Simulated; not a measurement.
# SnBi2As2S6, r2SCAN: a self-consistent calculation at fixed positions

Program: an electronic-structure code (development build), plane waves with its own PAW datasets. The cell is a known structure type with other elements put in, at an estimated volume. It was generated, and needn't be a real material.

## Input

Lengths are in Å, energies in eV and positions fractional. Keys for the starting density, mixing and convergence are left out.

```yaml
crystal:
  lattice:
    - [6.741526, 0.0, 0.0]
    - [-3.370763, 5.838333, 0.0]
    - [0.0, 0.0, 7.229984]
  atoms:
    - { symbol: Sn, position: [0.0, 0.0, 0.0] }
    - { symbol: Bi, position: [0.33333, 0.66667, 0.3823] }
    - { symbol: Bi, position: [0.66667, 0.33333, 0.6177] }
    - { symbol: As, position: [0.33333, 0.66667, 0.9266] }
    - { symbol: As, position: [0.66667, 0.33333, 0.0734] }
    - { symbol: S, position: [0.2051, 0.3346, 0.7684] }
    - { symbol: S, position: [0.6654, 0.8705, 0.7684] }
    - { symbol: S, position: [0.1295, 0.7949, 0.7684] }
    - { symbol: S, position: [0.7949, 0.6654, 0.2316] }
    - { symbol: S, position: [0.3346, 0.1295, 0.2316] }
    - { symbol: S, position: [0.8705, 0.2051, 0.2316] }
kpoints:
  mp_grid: { grid: [3, 3, 3], shift: [0.0, 0.0, 0.5] }
magnetization:
  spin_polarized: false
scf:
  occupations: { method: fermi_dirac }
  lower_state_search: "off"
hamiltonian:
  pseudopotentials: { kind: paw }
  xc: r2scan
basis:
  ecutwfc: 500
```

## Result

- Free energy: -46024.0809 eV per cell, -4184.0074 eV per atom (its zero depends on the PAW datasets)
- Energy extrapolated to zero smearing: -46023.9466 eV per cell
- Valence electrons: 110
- k-points at the start of the run: 8
- Spin: not polarised

Electrons near each atom are the smooth valence density's integral over a sphere (radii in Å: Sn 1.40, Bi 1.40, As 1.40, S 1.32). The spheres may overlap, only waves up to 11 Å⁻¹ are summed, and the values aren't ionic charges.

| Atom | Electrons |
|---|---|
| Sn 1 | 12.25 |
| Bi 2 | 12.52 |
| Bi 3 | 12.52 |
| As 4 | 14.15 |
| As 5 | 14.15 |
| S 6 | 5.30 |
| S 7 | 5.30 |
| S 8 | 5.30 |
| S 9 | 5.30 |
| S 10 | 5.30 |
| S 11 | 5.30 |

Long-wave Fourier components of the smooth valence density, as its integral over the cell times exp(-iG·r), in electrons:

| h k l | d, Å | Re | Im |
|---|---|---|---|
| 0 0 1 | 7.230 | 21.2 | 0.00 |
| 0 1 0 | 5.838 | -9.23 | 0.00 |
| 1 0 0 | 5.838 | -9.23 | 0.00 |
| 1 -1 0 | 5.838 | -9.23 | 0.00 |
| 0 1 1 | 4.542 | 4.62 | 0.00 |
| 0 1 -1 | 4.542 | 11.7 | 0.00 |
| 1 0 1 | 4.542 | 11.7 | 0.00 |
| 1 0 -1 | 4.542 | 4.62 | 0.00 |
| 1 -1 1 | 4.542 | 4.62 | 0.00 |
| 1 -1 -1 | 4.542 | 11.7 | 0.00 |
| 0 0 2 | 3.615 | 4.51 | 0.00 |
| 1 1 0 | 3.371 | 40.9 | 0.00 |
| 1 -2 0 | 3.371 | 40.9 | 0.00 |
| 2 -1 0 | 3.371 | 40.9 | 0.00 |

This state isn't known to be the ground state.
